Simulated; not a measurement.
# CdHf2Br2, PBE: a self-consistent calculation at fixed positions

Program: an electronic-structure code (development build), plane waves with its own PAW datasets. The cell is disordered. It was generated, and needn't be a real material.

## Input

Lengths are in Å, energies in eV and positions fractional. Keys for the starting density, mixing and convergence are left out.

```yaml
crystal:
  lattice:
    - [5.307014, 0.199595, -0.475231]
    - [0.375041, 6.317797, -0.762126]
    - [-0.540959, -0.378427, 6.293786]
  atoms:
    - { symbol: Cd, position: [0.504825, 0.874548, 0.325528] }
    - { symbol: Hf, position: [0.937661, 0.703819, 0.940187] }
    - { symbol: Hf, position: [0.382195, 0.426234, 0.545474] }
    - { symbol: Br, position: [0.377304, 0.034904, 0.857169] }
    - { symbol: Br, position: [0.822478, 0.279308, 0.185027] }
kpoints:
  mp_grid: { grid: [4, 3, 3], shift: [0.5, 0.5, 0.0] }
magnetization:
  spin_polarized: false
scf:
  occupations: { method: fermi_dirac }
  lower_state_search: "off"
hamiltonian:
  pseudopotentials: { kind: paw }
  xc: pbe
basis:
  ecutwfc: 420
```

## Result

- Free energy: -45258.2492 eV per cell, -9051.6498 eV per atom (its zero depends on the PAW datasets)
- Energy extrapolated to zero smearing: -45258.1066 eV per cell
- Valence electrons: 86
- k-points at the start of the run: 18
- Spin: not polarised

Electrons near each atom are the smooth valence density's integral over a sphere (radii in Å: Cd 1.40, Hf 1.40, Br 1.40). The spheres may overlap, only waves up to 11 Å⁻¹ are summed, and the values aren't ionic charges.

| Atom | Electrons |
|---|---|
| Cd 1 | 18.55 |
| Hf 2 | 23.42 |
| Hf 3 | 23.42 |
| Br 4 | 5.95 |
| Br 5 | 5.94 |

Long-wave Fourier components of the smooth valence density, as its integral over the cell times exp(-iG·r), in electrons:

| h k l | d, Å | Re | Im |
|---|---|---|---|
| 0 1 0 | 6.248 | -10.1 | 17.7 |
| 0 0 1 | 6.141 | -3.07 | -1.73 |
| 1 0 0 | 5.233 | -14.6 | -4.90 |
| 0 1 -1 | 4.802 | 7.85 | 33.9 |
| 1 0 -1 | 4.341 | 30.7 | 7.41 |
| 1 1 0 | 4.172 | -17.3 | 18.7 |
| 0 1 1 | 4.053 | 11.3 | 5.84 |
| 1 1 -1 | 3.915 | 6.73 | -2.47 |
| 1 -1 0 | 3.869 | 4.09 | -5.27 |
| 1 0 1 | 3.701 | 42.8 | 31.0 |
| 1 -1 -1 | 3.295 | -30.5 | -43.5 |
| 1 -1 1 | 3.252 | 4.46 | -11.9 |
| 0 2 0 | 3.124 | -4.30 | 17.7 |
| 1 1 1 | 3.121 | -30.9 | 1.86 |

This state isn't known to be the ground state.
